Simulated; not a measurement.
# GdCsAu2, PBE +U: a self-consistent calculation at fixed positions

Program: an electronic-structure code (development build), plane waves with its own PAW datasets. The cell is a known structure type with other elements put in, then strained and with its atoms displaced. It was generated, and needn't be a real material.

## Input

Lengths are in Å, energies in eV and positions fractional. Keys for the starting density, mixing and convergence are left out.

```yaml
crystal:
  lattice:
    - [0.066368, 3.656459, 3.676901]
    - [3.894111, -0.003589, 3.746858]
    - [3.899736, 3.732041, -0.009214]
  atoms:
    - { symbol: Gd, position: [0.494954, 0.510853, 0.487089] }
    - { symbol: Cs, position: [0.999797, 0.992617, 0.000729] }
    - { symbol: Au, position: [0.217005, 0.257641, 0.281204] }
    - { symbol: Au, position: [0.784063, 0.744656, 0.751762] }
kpoints:
  mp_grid: { grid: [4, 4, 4], shift: [0.5, 0.5, 0.0] }
magnetization:
  spin_polarized: false
scf:
  occupations: { method: fermi_dirac }
hamiltonian:
  pseudopotentials: { kind: paw }
  xc: pbe
  hubbard:
    projectors: all-electron-ortho-atomic
    sites: [{ species: Gd, l: f, u_eff: 4.04 }]
basis:
  ecutwfc: 420
```

## Result

- Free energy: -41294.5589 eV per cell, -10323.6397 eV per atom (its zero depends on the PAW datasets)
- Energy extrapolated to zero smearing: -41294.5326 eV per cell
- Valence electrons: 65
- k-points at the start of the run: 32
- Spin: not polarised

Electrons near each atom are the smooth valence density's integral over a sphere (radii in Å: Gd 1.40, Cs 1.40, Au 1.40). The spheres may overlap, only waves up to 11 Å⁻¹ are summed, and the values aren't ionic charges.

| Atom | Electrons |
|---|---|
| Gd 1 | 15.89 |
| Cs 2 | 6.78 |
| Au 3 | 17.85 |
| Au 4 | 17.85 |

Eigenvalues of the Hubbard occupation matrices (for one spin):

- Gd 1 4f: 0.00 0.00 0.00 0.98 0.98 0.99 0.99

Long-wave Fourier components of the smooth valence density, as its integral over the cell times exp(-iG·r), in electrons:

| h k l | d, Å | Re | Im |
|---|---|---|---|
| 0 0 1 | 4.373 | -11.1 | -0.84 |
| 0 1 0 | 4.364 | -9.56 | 1.16 |
| 1 1 1 | 4.355 | -10.6 | -0.13 |
| 1 0 0 | 4.256 | -2.08 | -0.44 |
| 0 1 1 | 3.863 | -10.7 | 3.45 |
| 1 1 0 | 3.716 | -10.6 | 0.03 |
| 1 0 1 | 3.695 | -10.7 | 4.31 |
| 1 2 1 | 2.700 | 33.0 | -2.59 |
| 1 1 2 | 2.696 | 32.6 | -3.27 |
| 1 0 -1 | 2.656 | 31.5 | 1.53 |
| 0 1 -1 | 2.649 | 32.2 | 0.69 |
| 1 -1 0 | 2.645 | 31.7 | 0.93 |
| 2 1 1 | 2.592 | 30.6 | -1.48 |
| 1 2 2 | 2.330 | -7.85 | -0.14 |

This state isn't known to be the ground state.
